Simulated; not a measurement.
# SrGe2Cd2, r2SCAN: a self-consistent calculation at fixed positions

Program: an electronic-structure code (development build), plane waves with its own PAW datasets. The cell is strained, with displaced atoms. It was generated, and needn't be a real material.

## Input

Lengths are in Å, energies in eV and positions fractional. Keys for the starting density, mixing and convergence are left out.

```yaml
crystal:
  lattice:
    - [0.019779, 4.657665, -0.01739]
    - [4.605292, 0.019779, 0.04827]
    - [2.250981, 2.360898, -5.790712]
  atoms:
    - { symbol: Sr, position: [0.000986, 0.987455, 0.006932] }
    - { symbol: Ge, position: [0.390277, 0.393132, 0.201506] }
    - { symbol: Ge, position: [0.601681, 0.63035, 0.788479] }
    - { symbol: Cd, position: [0.754921, 0.238666, 0.503744] }
    - { symbol: Cd, position: [0.244568, 0.727195, 0.507517] }
kpoints:
  mp_grid: { grid: [4, 4, 3], shift: [0.5, 0.5, 0.0] }
magnetization:
  spin_polarized: false
scf:
  occupations: { method: fermi_dirac }
  lower_state_search: "off"
hamiltonian:
  pseudopotentials: { kind: paw }
  xc: r2scan
basis:
  ecutwfc: 500
```

## Result

- Free energy: -28698.9952 eV per cell, -5739.7990 eV per atom (its zero depends on the PAW datasets)
- Energy extrapolated to zero smearing: -28698.9686 eV per cell
- Valence electrons: 78
- k-points at the start of the run: 24
- Spin: not polarised

Electrons near each atom are the smooth valence density's integral over a sphere (radii in Å: Sr 1.40, Ge 1.40, Cd 1.40). The spheres may overlap, only waves up to 11 Å⁻¹ are summed, and the values aren't ionic charges.

| Atom | Electrons |
|---|---|
| Sr 1 | 7.95 |
| Ge 2 | 12.95 |
| Ge 3 | 12.97 |
| Cd 4 | 18.72 |
| Cd 5 | 18.70 |

Long-wave Fourier components of the smooth valence density, as its integral over the cell times exp(-iG·r), in electrons:

| h k l | d, Å | Re | Im |
|---|---|---|---|
| 0 0 1 | 5.805 | -21.0 | 1.11 |
| 1 0 1 | 4.334 | -12.8 | -1.35 |
| 0 1 0 | 4.311 | -11.6 | 1.63 |
| 1 0 0 | 4.311 | -10.6 | -0.50 |
| 0 1 1 | 4.249 | -12.3 | 1.11 |
| 1 1 1 | 3.289 | -3.20 | -2.29 |
| 1 -1 0 | 3.260 | -3.19 | 4.56 |
| 0 1 -1 | 2.994 | 14.7 | -0.18 |
| 1 0 2 | 2.988 | 11.6 | 0.16 |
| 1 0 -1 | 2.965 | 10.7 | 0.08 |
| 0 1 2 | 2.932 | 9.46 | -0.10 |
| 0 0 2 | 2.902 | 14.2 | -3.29 |
| 1 1 0 | 2.873 | 33.3 | 3.00 |
| 1 -1 1 | 2.868 | 33.7 | -3.76 |

This state isn't known to be the ground state.
